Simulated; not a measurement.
# Tl2In2, PBE: a self-consistent calculation at fixed positions

Program: an electronic-structure code (development build), plane waves with its own PAW datasets. The cell is a known structure type with other elements put in, at an estimated volume. It was generated, and needn't be a real material.

## Input

Lengths are in Å, energies in eV and positions fractional. Keys for the starting density, mixing and convergence are left out.

```yaml
crystal:
  lattice:
    - [4.891337, 0.0, 0.0]
    - [-2.445669, 4.236024, 0.0]
    - [0.0, 0.0, 6.116935]
  atoms:
    - { symbol: Tl, position: [0.3333, 0.6667, 0.25] }
    - { symbol: Tl, position: [0.6666, 0.3333, 0.75] }
    - { symbol: In, position: [0.0, 0.0, 0.0] }
    - { symbol: In, position: [0.0, 0.0, 0.5] }
kpoints:
  mp_grid: { grid: [4, 4, 3], shift: [0.0, 0.0, 0.0] }
magnetization:
  spin_polarized: false
scf:
  occupations: { method: fermi_dirac, width: 0.0687 }
  lower_state_search: "off"
hamiltonian:
  pseudopotentials: { kind: paw }
  xc: pbe
basis:
  ecutwfc: 420
```

## Result

- Free energy: -34083.6024 eV per cell, -8520.9006 eV per atom (its zero depends on the PAW datasets)
- Energy extrapolated to zero smearing: -34083.5935 eV per cell
- Valence electrons: 52
- k-points at the start of the run: 14
- Spin: not polarised

Electrons near each atom are the smooth valence density's integral over a sphere (radii in Å: Tl 1.40, In 1.40). The spheres may overlap, only waves up to 11 Å⁻¹ are summed, and the values aren't ionic charges.

| Atom | Electrons |
|---|---|
| Tl 1 | 11.25 |
| Tl 2 | 11.25 |
| In 3 | 11.39 |
| In 4 | 11.39 |

Long-wave Fourier components of the smooth valence density, as its integral over the cell times exp(-iG·r), in electrons:

| h k l | d, Å | Re | Im |
|---|---|---|---|
| 0 1 0 | 4.236 | 9.96 | 0.00 |
| 1 0 0 | 4.236 | 9.95 | 0.00 |
| 1 -1 0 | 4.236 | 9.95 | 0.00 |
| 0 1 1 | 3.482 | 13.8 | 0.00 |
| 0 1 -1 | 3.482 | -13.8 | 0.00 |
| 1 0 1 | 3.482 | -13.8 | 0.00 |
| 1 0 -1 | 3.482 | 13.8 | 0.00 |
| 1 -1 1 | 3.482 | 13.8 | 0.00 |
| 1 -1 -1 | 3.482 | -13.8 | 0.00 |
| 0 0 2 | 3.058 | 1.20 | 0.00 |
| 0 1 2 | 2.480 | 17.8 | 0.00 |
| 0 1 -2 | 2.480 | 17.8 | 0.00 |
| 1 0 2 | 2.480 | 17.9 | 0.00 |
| 1 0 -2 | 2.480 | 17.9 | 0.00 |

This state isn't known to be the ground state.
